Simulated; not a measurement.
# LaGa, a composed functional: a self-consistent calculation at fixed positions

Program: an electronic-structure code (development build), plane waves with its own PAW datasets. The cell is a known structure type with other elements put in, at an estimated volume. It was generated, and needn't be a real material.

## Input

Lengths are in Å, energies in eV and positions fractional. Keys for the starting density, mixing and convergence are left out.

```yaml
crystal:
  lattice:
    - [0.0, 2.939821, 2.939821]
    - [2.939821, 0.0, 2.939821]
    - [2.939821, 2.939821, 0.0]
  atoms:
    - { symbol: La, position: [0.0, 0.0, 0.0] }
    - { symbol: Ga, position: [0.5, 0.5, 0.5] }
kpoints:
  mp_grid: { grid: [5, 5, 5], shift: [0.0, 0.0, 0.0] }
magnetization:
  spin_polarized: false
scf:
  occupations: { method: fermi_dirac, width: 0.0758 }
  lower_state_search: "off"
hamiltonian:
  pseudopotentials: { kind: paw }
  xc: { exchange: pbe, correlation: vwn5 }
basis:
  ecutwfc: 420
```

## Result

- Free energy: -10133.3247 eV per cell, -5066.6624 eV per atom (its zero depends on the PAW datasets)
- Energy extrapolated to zero smearing: -10133.2896 eV per cell
- Valence electrons: 24
- k-points at the start of the run: 10
- Spin: not polarised

Electrons near each atom are the smooth valence density's integral over a sphere (radii in Å: La 1.40, Ga 1.40). The spheres may overlap, only waves up to 11 Å⁻¹ are summed, and the values aren't ionic charges.

| Atom | Electrons |
|---|---|
| La 1 | 8.42 |
| Ga 2 | 12.21 |

Long-wave Fourier components of the smooth valence density, as its integral over the cell times exp(-iG·r), in electrons:

| h k l | d, Å | Re | Im |
|---|---|---|---|
| 0 0 1 | 3.395 | -4.86 | 0.00 |
| 0 1 0 | 3.395 | -4.86 | 0.00 |
| 1 0 0 | 3.395 | -4.86 | 0.00 |
| 1 1 1 | 3.395 | -4.86 | 0.00 |
| 0 1 1 | 2.940 | 12.9 | 0.00 |
| 1 0 1 | 2.940 | 12.9 | 0.00 |
| 1 1 0 | 2.940 | 12.9 | 0.00 |
| 0 1 -1 | 2.079 | 8.77 | 0.00 |
| 1 0 -1 | 2.079 | 8.77 | 0.00 |
| 1 1 2 | 2.079 | 8.77 | 0.00 |
| 1 -1 0 | 2.079 | 8.77 | 0.00 |
| 1 2 1 | 2.079 | 8.77 | 0.00 |
| 2 1 1 | 2.079 | 8.77 | 0.00 |
| 0 1 2 | 1.773 | -5.45 | 0.00 |

This state isn't known to be the ground state.
